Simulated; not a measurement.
# ORbNa3, r2SCAN: a self-consistent calculation at fixed positions

Program: an electronic-structure code (development build), plane waves with its own PAW datasets. The cell is a known structure type with other elements put in, then strained and with its atoms displaced. It was generated, and needn't be a real material.

## Input

Lengths are in Å, energies in eV and positions fractional. Keys for the starting density, mixing and convergence are left out.

```yaml
crystal:
  lattice:
    - [4.660821, -0.058209, 0.074193]
    - [-0.058209, 4.685789, 0.069024]
    - [0.074193, 0.069024, 4.759898]
  atoms:
    - { symbol: O, position: [0.028357, 0.997247, 0.991499] }
    - { symbol: Rb, position: [0.503592, 0.497258, 0.495509] }
    - { symbol: Na, position: [0.511781, 0.986519, 0.996612] }
    - { symbol: Na, position: [0.007127, 0.501389, 0.002383] }
    - { symbol: Na, position: [0.994639, 0.004585, 0.496598] }
kpoints:
  mp_grid: { grid: [4, 4, 4], shift: [0.0, 0.0, 0.0] }
magnetization:
  spin_polarized: false
scf:
  occupations: { method: fermi_dirac }
  lower_state_search: "off"
hamiltonian:
  pseudopotentials: { kind: paw }
  xc: r2scan
basis:
  ecutwfc: 500
```

## Result

- Free energy: -8311.2680 eV per cell, -1662.2536 eV per atom (its zero depends on the PAW datasets)
- Energy extrapolated to zero smearing: -8311.2386 eV per cell
- Valence electrons: 42
- k-points at the start of the run: 36
- Spin: not polarised

Electrons near each atom are the smooth valence density's integral over a sphere (radii in Å: O 0.95, Rb 1.40, Na 1.40). The spheres may overlap, only waves up to 11 Å⁻¹ are summed, and the values aren't ionic charges.

| Atom | Electrons |
|---|---|
| O 1 | 5.57 |
| Rb 2 | 7.52 |
| Na 3 | 8.44 |
| Na 4 | 8.42 |
| Na 5 | 8.40 |

Long-wave Fourier components of the smooth valence density, as its integral over the cell times exp(-iG·r), in electrons:

| h k l | d, Å | Re | Im |
|---|---|---|---|
| 0 0 1 | 4.756 | 7.15 | 0.01 |
| 0 1 0 | 4.683 | 7.13 | 0.48 |
| 1 0 0 | 4.658 | 7.09 | -0.36 |
| 0 1 1 | 3.388 | 2.70 | 1.51 |
| 1 0 1 | 3.383 | 2.71 | -1.02 |
| 1 -1 0 | 3.346 | 2.66 | 0.62 |
| 0 1 -1 | 3.288 | 2.61 | 0.51 |
| 1 0 -1 | 3.276 | 2.48 | -0.99 |
| 1 1 0 | 3.261 | 2.50 | -0.48 |
| 1 1 1 | 2.745 | -18.6 | -0.48 |
| 1 -1 1 | 2.739 | -18.5 | 0.10 |
| 1 -1 -1 | 2.734 | -18.5 | 0.20 |
| 1 1 -1 | 2.637 | -18.3 | -0.35 |
| 0 0 2 | 2.378 | 24.4 | 0.89 |

This state isn't known to be the ground state.
